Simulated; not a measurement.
# O2SSc2, a composed functional: a self-consistent calculation at fixed positions

Program: an electronic-structure code (development build), plane waves with its own PAW datasets. The cell is a known structure type with other elements put in, at an estimated volume. It was generated, and needn't be a real material.

## Input

Lengths are in Å, energies in eV and positions fractional. Keys for the starting density, mixing and convergence are left out.

```yaml
crystal:
  lattice:
    - [1.806939, 3.129708, 0.0]
    - [-1.806939, 3.129708, 0.0]
    - [0.0, 0.0, 6.350423]
  atoms:
    - { symbol: O, position: [0.3333, 0.3334, 0.62] }
    - { symbol: O, position: [0.6667, 0.6666, 0.38] }
    - { symbol: S, position: [0.0, 0.0, 0.0] }
    - { symbol: Sc, position: [0.3333, 0.3334, 0.29] }
    - { symbol: Sc, position: [0.6667, 0.6666, 0.71] }
kpoints:
  mp_grid: { grid: [6, 6, 3], shift: [0.0, 0.0, 0.5] }
magnetization:
  spin_polarized: false
scf:
  occupations: { method: fermi_dirac }
  lower_state_search: "off"
hamiltonian:
  pseudopotentials: { kind: paw }
  xc: { exchange: pbe, correlation: none }
basis:
  ecutwfc: 420
```

## Result

- Free energy: -6238.0994 eV per cell, -1247.6199 eV per atom (its zero depends on the PAW datasets)
- Energy extrapolated to zero smearing: -6238.0994 eV per cell
- Valence electrons: 40
- k-points at the start of the run: 34
- Spin: not polarised

Electrons near each atom are the smooth valence density's integral over a sphere (radii in Å: O 0.95, S 1.32, Sc 1.40). The spheres may overlap, only waves up to 11 Å⁻¹ are summed, and the values aren't ionic charges.

| Atom | Electrons |
|---|---|
| O 1 | 5.74 |
| O 2 | 5.74 |
| S 3 | 5.46 |
| Sc 4 | 9.71 |
| Sc 5 | 9.71 |

Long-wave Fourier components of the smooth valence density, as the integral over the cell of the density times exp(-iG·r), in electrons:

| h k l | d, Å | Re | Im |
|---|---|---|---|
| 0 0 1 | 6.350 | -7.81 | 0.00 |
| 0 0 2 | 3.175 | -7.90 | 0.00 |
| 0 1 0 | 3.130 | -8.34 | 0.00 |
| 1 0 0 | 3.130 | -8.33 | 0.00 |
| 1 1 0 | 3.130 | -8.33 | 0.00 |
| 0 1 1 | 2.807 | 2.33 | 0.00 |
| 0 1 -1 | 2.807 | 11.9 | 0.00 |
| 1 0 1 | 2.807 | 2.33 | 0.00 |
| 1 0 -1 | 2.807 | 11.9 | 0.00 |
| 1 1 1 | 2.807 | 11.9 | 0.00 |
| 1 1 -1 | 2.807 | 2.33 | 0.00 |
| 0 1 2 | 2.229 | 3.01 | 0.00 |
| 0 1 -2 | 2.229 | 7.27 | 0.00 |
| 1 0 2 | 2.229 | 3.00 | 0.00 |

This state isn't known to be the ground state.
